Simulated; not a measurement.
# Ti4Sn4O12, PBE +U: a self-consistent calculation at fixed positions

Program: an electronic-structure code (development build), plane waves with its own PAW datasets. The cell is a known structure type with other elements put in, at an estimated volume. It was generated, and needn't be a real material.

## Input

Lengths are in Å, energies in eV and positions fractional. Keys for the starting density, mixing and convergence are left out.

```yaml
crystal:
  lattice:
    - [3.26698414, -1.33163628, 8.91684024]
    - [2.52300111, -1.72430577, -4.45842012]
    - [-3.26698414, -4.78024782, 0.0]
  atoms:
    - { symbol: Ti, position: [0.3617, 0.3617, 0.2766] }
    - { symbol: Ti, position: [0.8617, 0.3617, 0.7766] }
    - { symbol: Ti, position: [0.1383, 0.6383, 0.2234] }
    - { symbol: Ti, position: [0.6383, 0.6383, 0.7234] }
    - { symbol: Sn, position: [0.1512, 0.1512, 0.6976] }
    - { symbol: Sn, position: [0.6512, 0.1512, 0.1976] }
    - { symbol: Sn, position: [0.3488, 0.8488, 0.8024] }
    - { symbol: Sn, position: [0.8488, 0.8488, 0.3024] }
    - { symbol: O, position: [0.392, 0.557, 0.648] }
    - { symbol: O, position: [0.892, 0.557, 0.148] }
    - { symbol: O, position: [0.0935, 0.227, 0.3495] }
    - { symbol: O, position: [0.5935, 0.227, 0.8495] }
    - { symbol: O, position: [0.2585, 0.96, 0.5145] }
    - { symbol: O, position: [0.7585, 0.96, 0.0145] }
    - { symbol: O, position: [0.108, 0.443, 0.852] }
    - { symbol: O, position: [0.608, 0.443, 0.352] }
    - { symbol: O, position: [0.4065, 0.773, 0.1505] }
    - { symbol: O, position: [0.9065, 0.773, 0.6505] }
    - { symbol: O, position: [0.2415, 0.04, 0.9855] }
    - { symbol: O, position: [0.7415, 0.04, 0.4855] }
kpoints:
  mp_grid: { grid: [3, 4, 3], shift: [0.0, 0.5, 0.5] }
magnetization:
  spin_polarized: true
scf:
  occupations: { method: fermi_dirac }
hamiltonian:
  pseudopotentials: { kind: paw }
  xc: pbe
  hubbard:
    projectors: all-electron-ortho-atomic
    sites: [{ species: Ti, l: d, u_eff: 4.59 }]
basis:
  ecutwfc: 420
```

## Result

- Free energy: -40902.0301 eV per cell, -2045.1015 eV per atom (its zero depends on the PAW datasets)
- Energy extrapolated to zero smearing: -40902.0242 eV per cell
- Valence electrons: 176
- k-points at the start of the run: 18 (the crystal's symmetry wasn't imposed)
- Spin: collinear
- Total spin moment of the cell: about 0.0 μB

Electrons near each atom are the smooth valence density's integral over a sphere (radii in Å: Ti 1.40, Sn 1.40, O 0.95). The spheres may overlap, only waves up to 11 Å⁻¹ are summed, and the values aren't ionic charges. The spin moments are the program's own, from other spheres that don't overlap.

| Atom | Electrons | Spin moment, μB |
|---|---|---|
| Ti 1 | 10.91 | 1.37 |
| Ti 2 | 10.91 | 1.37 |
| Ti 3 | 10.91 | -1.37 |
| Ti 4 | 10.91 | -1.37 |
| Sn 5 | 12.65 | 0.00 |
| Sn 6 | 12.65 | 0.00 |
| Sn 7 | 12.65 | 0.00 |
| Sn 8 | 12.65 | 0.00 |
| O 9 | 5.74 | 0.00 |
| O 10 | 5.74 | 0.00 |
| O 11 | 5.74 | 0.00 |
| O 12 | 5.74 | 0.00 |
| O 13 | 5.74 | 0.00 |
| O 14 | 5.74 | 0.00 |
| O 15 | 5.74 | 0.00 |
| O 16 | 5.74 | 0.00 |
| O 17 | 5.74 | 0.00 |
| O 18 | 5.74 | 0.00 |
| O 19 | 5.74 | 0.00 |
| O 20 | 5.74 | 0.00 |

Long-wave Fourier components of the smooth valence density, as its integral over the cell times exp(-iG·r), in electrons:

| h k l | d, Å | Re | Im |
|---|---|---|---|
| 1 0 -1 | 4.877 | -10.9 | 0.00 |
| 1 0 1 | 4.458 | 4.16 | 0.00 |
| 0 1 0 | 4.458 | 4.16 | 0.00 |
| 2 -1 0 | 4.458 | 4.16 | 0.00 |
| 1 -1 -1 | 3.943 | -26.6 | 0.00 |
| 2 0 0 | 3.943 | -26.6 | 0.00 |
| 1 -1 1 | 3.943 | -26.6 | 0.00 |
| 0 0 2 | 2.882 | -45.0 | 0.00 |
| 1 1 -1 | 2.882 | -45.0 | 0.00 |
| 3 -1 -1 | 2.882 | -45.0 | 0.00 |
| 1 1 1 | 2.703 | 32.6 | 0.00 |
| 3 -1 1 | 2.703 | 32.6 | 0.00 |
| 2 -2 0 | 2.703 | 32.6 | 0.00 |
| 2 -1 -2 | 2.481 | 7.95 | 0.00 |

This state isn't known to be the ground state.
